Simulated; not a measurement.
# NiO2Ag2, PBE: a self-consistent calculation at fixed positions

Program: an electronic-structure code (development build), plane waves with its own PAW datasets. The cell is a slab in vacuum. It was generated, and needn't be a real material.

## Input

Lengths are in Å, energies in eV and positions fractional. Keys for the starting density, mixing and convergence are left out.

```yaml
crystal:
  lattice:
    - [2.860993, 0.0, 0.0]
    - [1.362734, -8.129167, 0.0]
    - [0.0, 0.0, 19.2761995]
  atoms:
    - { symbol: Ni, position: [0.586564, 0.987081, 0.55904171] }
    - { symbol: O, position: [0.021881, 0.909776, 0.50057309] }
    - { symbol: O, position: [0.456099, 0.128809, 0.47511418] }
    - { symbol: Ag, position: [0.742167, 0.655348, 0.44095829] }
    - { symbol: Ag, position: [0.839983, 0.356164, 0.50644081] }
kpoints:
  mp_grid: { grid: [6, 3, 1], shift: [0.5, 0.0, 0.0] }
magnetization:
  spin_polarized: false
scf:
  occupations: { method: fermi_dirac }
  lower_state_search: "off"
hamiltonian:
  pseudopotentials: { kind: paw }
  xc: pbe
efield:
  axis: 3
  dipole_correction: true
  amplitude: 0.097
basis:
  ecutwfc: 420
```

## Result

- Free energy: -22147.1005 eV per cell, -4429.4201 eV per atom (its zero depends on the PAW datasets)
- Energy extrapolated to zero smearing: -22147.0228 eV per cell
- Valence electrons: 68
- k-points at the start of the run: 9
- Spin: not polarised

Electrons near each atom are the smooth valence density's integral over a sphere (radii in Å: Ni 1.38, O 0.95, Ag 1.40). The spheres may overlap, only waves up to 11 Å⁻¹ are summed, and the values aren't ionic charges.

| Atom | Electrons |
|---|---|
| Ni 1 | 17.83 |
| O 2 | 5.48 |
| O 3 | 5.33 |
| Ag 4 | 17.84 |
| Ag 5 | 17.87 |

Long-wave Fourier components of the smooth valence density, as the integral over the cell of the density times exp(-iG·r), in electrons:

| h k l | d, Å | Re | Im |
|---|---|---|---|
| 0 0 1 | 19.276 | -64.8 | -0.55 |
| 0 0 2 | 9.638 | 55.8 | 0.91 |
| 0 1 0 | 8.129 | 4.97 | 1.01 |
| 0 1 1 | 7.490 | 0.15 | 8.61 |
| 0 1 -1 | 7.490 | -9.09 | -8.60 |
| 0 0 3 | 6.425 | -42.8 | -0.95 |
| 0 1 2 | 6.214 | -5.28 | -18.3 |
| 0 1 -2 | 6.214 | 11.4 | 12.7 |
| 0 1 3 | 5.041 | 9.55 | 26.1 |
| 0 1 -3 | 5.041 | -11.5 | -12.9 |
| 0 0 4 | 4.819 | 28.3 | 0.68 |
| 0 1 4 | 4.145 | -12.4 | -30.7 |
| 0 1 -4 | 4.145 | 9.41 | 9.33 |
| 0 2 0 | 4.065 | 7.85 | 2.52 |

This state isn't known to be the ground state. Spin polarisation was switched off, and a magnetic state may lie much lower.
